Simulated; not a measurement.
# Fe4Tl4, a composed functional: a self-consistent calculation at fixed positions

Program: an electronic-structure code (development build), plane waves with its own PAW datasets. The cell is a known structure type with other elements put in, then strained and with its atoms displaced. It was generated, and needn't be a real material.

## Input

Lengths are in Å, energies in eV and positions fractional. Keys for the starting density, mixing and convergence are left out.

```yaml
crystal:
  lattice:
    - [6.448306, -0.016382, 0.002277]
    - [-0.014781, 5.880113, 0.013755]
    - [0.001274, 0.00853, 3.654649]
  atoms:
    - { symbol: Fe, position: [0.192748, 0.009637, 0.246049] }
    - { symbol: Fe, position: [0.811072, 0.985205, 0.74091] }
    - { symbol: Fe, position: [0.689301, 0.481259, 0.749988] }
    - { symbol: Fe, position: [0.314588, 0.518838, 0.258434] }
    - { symbol: Tl, position: [0.578565, 0.194359, 0.242979] }
    - { symbol: Tl, position: [0.420754, 0.801317, 0.75322] }
    - { symbol: Tl, position: [0.079434, 0.293166, 0.747717] }
    - { symbol: Tl, position: [0.920024, 0.700665, 0.249846] }
kpoints:
  mp_grid: { grid: [3, 3, 5], shift: [0.0, 0.5, 0.0] }
magnetization:
  spin_polarized: false
scf:
  occupations: { method: fermi_dirac }
  lower_state_search: "off"
hamiltonian:
  pseudopotentials: { kind: paw }
  xc: { exchange: { b88: 0.38, slater: 0.62 }, correlation: lyp }
basis:
  ecutwfc: 420
```

## Result

- Free energy: -62514.0109 eV per cell, -7814.2514 eV per atom (its zero depends on the PAW datasets)
- Energy extrapolated to zero smearing: -62513.7024 eV per cell
- Valence electrons: 116
- k-points at the start of the run: 23
- Spin: not polarised

Electrons near each atom are the smooth valence density's integral over a sphere (radii in Å: Fe 1.40, Tl 1.40). The spheres may overlap, only waves up to 11 Å⁻¹ are summed, and the values aren't ionic charges.

| Atom | Electrons |
|---|---|
| Fe 1 | 15.74 |
| Fe 2 | 15.73 |
| Fe 3 | 15.67 |
| Fe 4 | 15.67 |
| Tl 5 | 11.60 |
| Tl 6 | 11.61 |
| Tl 7 | 11.58 |
| Tl 8 | 11.59 |

Long-wave Fourier components of the smooth valence density, as its integral over the cell times exp(-iG·r), in electrons:

| h k l | d, Å | Re | Im |
|---|---|---|---|
| 1 0 0 | 6.448 | -0.65 | 0.00 |
| 0 1 0 | 5.880 | 1.05 | 0.46 |
| 1 -1 0 | 4.356 | 9.11 | -0.33 |
| 1 1 0 | 4.334 | 10.7 | -0.37 |
| 0 0 1 | 3.655 | -0.66 | 0.01 |
| 2 0 0 | 3.224 | -18.3 | 0.90 |
| 1 0 1 | 3.180 | -30.3 | 0.35 |
| 1 0 -1 | 3.179 | 29.5 | -0.73 |
| 0 1 1 | 3.111 | 1.60 | -0.19 |
| 0 1 -1 | 3.098 | -0.75 | -0.23 |
| 0 2 0 | 2.940 | 22.5 | -0.02 |
| 2 -1 0 | 2.833 | 23.1 | -0.06 |
| 2 1 0 | 2.821 | -23.8 | -0.62 |
| 1 -1 -1 | 2.804 | 19.0 | -2.19 |

This state isn't known to be the ground state.
